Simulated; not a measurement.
# FeAl11P12, PBE: a self-consistent calculation at fixed positions

Program: an electronic-structure code (development build), plane waves with its own PAW datasets. The cell is a crystal's, with a point defect. It was generated, and needn't be a real material.

## Input

Lengths are in Å, energies in eV and positions fractional. Keys for the starting density, mixing and convergence are left out.

```yaml
crystal:
  lattice:
    - [0.0, 5.43974344, 5.43974344]
    - [5.43974344, 0.0, 5.43974344]
    - [8.15961515, 8.15961515, 0.0]
  atoms:
    - { symbol: Fe, position: [0.0, 0.0, 0.0], spin: -2.0 }
    - { symbol: Al, position: [0.0, 0.0, 0.333333333] }
    - { symbol: Al, position: [0.0, 0.0, 0.666666667] }
    - { symbol: Al, position: [0.0, 0.5, 0.0] }
    - { symbol: Al, position: [0.0, 0.5, 0.333333333] }
    - { symbol: Al, position: [0.0, 0.5, 0.666666667] }
    - { symbol: Al, position: [0.5, 0.0, 0.0] }
    - { symbol: Al, position: [0.5, 0.0, 0.333333333] }
    - { symbol: Al, position: [0.5, 0.0, 0.666666667] }
    - { symbol: Al, position: [0.5, 0.5, 0.0] }
    - { symbol: Al, position: [0.5, 0.5, 0.333333333] }
    - { symbol: Al, position: [0.5, 0.5, 0.666666667] }
    - { symbol: P, position: [0.126057224, 0.126057224, 0.084038149] }
    - { symbol: P, position: [0.125, 0.125, 0.416666667] }
    - { symbol: P, position: [0.126057224, 0.126057224, 0.747885552] }
    - { symbol: P, position: [0.126057224, 0.621828328, 0.084038149] }
    - { symbol: P, position: [0.125, 0.625, 0.416666667] }
    - { symbol: P, position: [0.125, 0.625, 0.75] }
    - { symbol: P, position: [0.621828328, 0.126057224, 0.084038149] }
    - { symbol: P, position: [0.625, 0.125, 0.416666667] }
    - { symbol: P, position: [0.625, 0.125, 0.75] }
    - { symbol: P, position: [0.625, 0.625, 0.083333333] }
    - { symbol: P, position: [0.625, 0.625, 0.416666667] }
    - { symbol: P, position: [0.625, 0.625, 0.75] }
kpoints:
  mp_grid: { grid: [3, 3, 2], shift: [0.0, 0.0, 0.0] }
magnetization:
  spin_polarized: true
scf:
  occupations: { method: fermi_dirac }
  lower_state_search: "off"
hamiltonian:
  pseudopotentials: { kind: paw }
  xc: pbe
basis:
  ecutwfc: 420
total_charge: -1
```

## Result

- Free energy: -19467.6461 eV per cell, -811.1519 eV per atom (its zero depends on the PAW datasets)
- Valence electrons: 110
- Spin: collinear
- Total spin moment of the cell: about -3.9 μB

Electrons near each atom are the smooth valence density's integral over a sphere (radii in Å: Fe 1.40, Al 1.40, P 1.39). The spheres may overlap, only waves up to 11 Å⁻¹ are summed, and the values aren't ionic charges. The spin moments are the program's own, from other spheres that don't overlap.

| Atom | Electrons | Spin moment, μB |
|---|---|---|
| Fe 1 | 15.52 | -2.94 |
| Al 2 | 2.39 | -0.01 |
| Al 3 | 2.39 | -0.01 |
| Al 4 | 2.39 | -0.01 |
| Al 5 | 2.38 | -0.01 |
| Al 6 | 2.38 | -0.01 |
| Al 7 | 2.39 | -0.01 |
| Al 8 | 2.38 | -0.01 |
| Al 9 | 2.38 | -0.01 |
| Al 10 | 2.39 | -0.01 |
| Al 11 | 2.38 | 0.00 |
| Al 12 | 2.38 | 0.00 |
| P 13 | 4.80 | -0.05 |
| P 14 | 4.82 | -0.02 |
| P 15 | 4.80 | -0.03 |
| P 16 | 4.80 | -0.05 |
| P 17 | 4.82 | -0.01 |
| P 18 | 4.82 | 0.00 |
| P 19 | 4.80 | -0.05 |
| P 20 | 4.82 | -0.01 |
| P 21 | 4.82 | 0.00 |
| P 22 | 4.82 | 0.00 |
| P 23 | 4.82 | 0.00 |
| P 24 | 4.82 | 0.00 |

Long-wave Fourier components of the smooth valence density, as its integral over the cell times exp(-iG·r), in electrons:

| h k l | d, Å | Re | Im |
|---|---|---|---|
| 0 0 1 | 9.422 | 12.8 | -0.08 |
| 1 1 1 | 6.662 | 12.6 | 0.12 |
| 0 1 0 | 6.281 | 12.6 | -0.21 |
| 1 0 0 | 6.281 | 12.6 | -0.21 |
| 0 1 1 | 6.281 | 12.4 | -0.03 |
| 1 0 1 | 6.281 | 12.4 | -0.03 |
| 1 1 0 | 5.440 | 12.2 | 0.00 |
| 1 1 2 | 5.440 | 12.4 | 0.17 |
| 0 0 2 | 4.711 | 12.2 | -0.30 |
| 0 1 -1 | 4.570 | 12.1 | -0.06 |
| 1 0 -1 | 4.570 | 12.1 | -0.06 |
| 0 1 2 | 4.570 | 11.9 | -0.02 |
| 1 0 2 | 4.570 | 11.9 | -0.02 |
| 1 -1 0 | 3.846 | 11.8 | 0.00 |

This state isn't known to be the ground state.
